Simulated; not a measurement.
# Re2Ta2N2, a composed functional: a self-consistent calculation at fixed positions

Program: an electronic-structure code (development build), plane waves with its own PAW datasets. The cell is a known structure type with other elements put in, at an estimated volume. It was generated, and needn't be a real material.

## Input

Lengths are in Å, energies in eV and positions fractional. Keys for the starting density, mixing and convergence are left out.

```yaml
crystal:
  lattice:
    - [3.033491, 0.0, 0.0]
    - [0.0, 3.033491, 0.0]
    - [0.0, 0.0, 7.679724]
  atoms:
    - { symbol: Re, position: [0.0, 0.5, 0.9] }
    - { symbol: Re, position: [0.5, 0.0, 0.1] }
    - { symbol: Ta, position: [0.0, 0.5, 0.335] }
    - { symbol: Ta, position: [0.5, 0.0, 0.665] }
    - { symbol: "N", position: [0.0, 0.5, 0.617] }
    - { symbol: "N", position: [0.5, 0.0, 0.383] }
kpoints:
  mp_grid: { grid: [6, 6, 3], shift: [0.5, 0.5, 0.5] }
magnetization:
  spin_polarized: false
scf:
  occupations: { method: fermi_dirac, width: 0.1302 }
  lower_state_search: "off"
hamiltonian:
  pseudopotentials: { kind: paw }
  xc: { exchange: r2scan, correlation: pbesol }
basis:
  ecutwfc: 500
```

## Result

- Free energy: -42476.5960 eV per cell, -7079.4327 eV per atom (its zero depends on the PAW datasets)
- Energy extrapolated to zero smearing: -42476.5281 eV per cell
- Valence electrons: 66
- k-points at the start of the run: 12
- Spin: not polarised

Electrons near each atom are the smooth valence density's integral over a sphere (radii in Å: Re 1.40, Ta 1.40, N 1.02). The spheres may overlap, only waves up to 11 Å⁻¹ are summed, and the values aren't ionic charges.

| Atom | Electrons |
|---|---|
| Re 1 | 14.05 |
| Re 2 | 14.05 |
| Ta 3 | 11.68 |
| Ta 4 | 11.68 |
| N 5 | 5.23 |
| N 6 | 5.23 |

Long-wave Fourier components of the smooth valence density, as its integral over the cell times exp(-iG·r), in electrons:

| h k l | d, Å | Re | Im |
|---|---|---|---|
| 0 0 1 | 7.680 | 3.30 | 0.00 |
| 0 0 2 | 3.840 | -0.95 | 0.00 |
| 0 1 1 | 2.821 | 0.00 | -2.82 |
| 0 1 -1 | 2.821 | 0.00 | 2.82 |
| 1 0 1 | 2.821 | 0.00 | 2.82 |
| 1 0 -1 | 2.821 | 0.00 | -2.82 |
| 0 0 3 | 2.560 | 9.82 | 0.00 |
| 0 1 2 | 2.380 | 0.00 | -14.5 |
| 0 1 -2 | 2.380 | 0.00 | 14.5 |
| 1 0 2 | 2.380 | 0.00 | 14.5 |
| 1 0 -2 | 2.380 | 0.00 | -14.5 |
| 1 1 0 | 2.145 | -22.9 | 0.00 |
| 1 -1 0 | 2.145 | -22.9 | 0.00 |
| 1 1 1 | 2.066 | -0.64 | 0.00 |

This state isn't known to be the ground state.
